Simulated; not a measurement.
# SiAs, PBE with spin-orbit coupling: a self-consistent calculation at fixed positions

Program: an electronic-structure code (development build), plane waves with its own PAW datasets. The cell is a crystal's, with a point defect. It was generated, and needn't be a real material.

## Input

Lengths are in Å, energies in eV and positions fractional. Keys for the starting density, mixing and convergence are left out.

```yaml
crystal:
  lattice:
    - [0.023055, 2.64916, 2.655611]
    - [2.656672, 0.01101, 2.667655]
    - [2.629334, 2.633866, 0.038348]
  atoms:
    - { symbol: Si, position: [0.992695, 0.909837, 0.055483] }
    - { symbol: As, position: [0.327867, 0.189299, 0.208898] }
kpoints:
  mp_grid: { grid: [6, 6, 6], shift: [0.0, 0.0, 0.5] }
magnetization:
  noncollinear: true
  spin_orbit: true
scf:
  occupations: { method: gaussian, width: 0.0188 }
hamiltonian:
  pseudopotentials: { kind: paw_fr }
  xc: pbe
basis:
  ecutwfc: 420
```

## Result

- Free energy: -5490.1977 eV per cell, -2745.0988 eV per atom (its zero depends on the PAW datasets)
- Energy extrapolated to zero smearing: -5490.1976 eV per cell
- Valence electrons: 19
- k-points at the start of the run: 108
- Spin: spinor wavefunctions, with every site's spin moment under 0.01 μB

Electrons near each atom are the smooth valence density's integral over a sphere (radii in Å: Si 1.40, As 1.40). The spheres may overlap, only waves up to 11 Å⁻¹ are summed, and the values aren't ionic charges.

| Atom | Electrons |
|---|---|
| Si 1 | 3.94 |
| As 2 | 14.68 |

Long-wave Fourier components of the smooth valence density, as its integral over the cell times exp(-iG·r), in electrons:

| h k l | d, Å | Re | Im |
|---|---|---|---|
| 1 1 1 | 3.072 | -0.42 | 10.4 |
| 0 1 0 | 3.055 | 4.76 | -8.85 |
| 1 0 0 | 3.037 | -3.68 | -8.87 |
| 0 0 1 | 3.013 | 3.59 | -10.1 |
| 1 1 0 | 2.642 | -8.60 | 1.42 |
| 1 0 1 | 2.636 | -8.30 | 1.93 |
| 0 1 1 | 2.631 | -6.70 | -5.36 |
| 1 2 1 | 1.882 | 5.75 | 3.38 |
| 2 1 1 | 1.875 | 6.23 | -2.23 |
| 1 -1 0 | 1.864 | 4.18 | -5.00 |
| 1 1 2 | 1.861 | 6.05 | 2.63 |
| 0 1 -1 | 1.857 | 6.53 | 0.79 |
| 1 0 -1 | 1.847 | 4.75 | -4.47 |
| 2 2 1 | 1.605 | -0.01 | -5.62 |

This state isn't known to be the ground state.
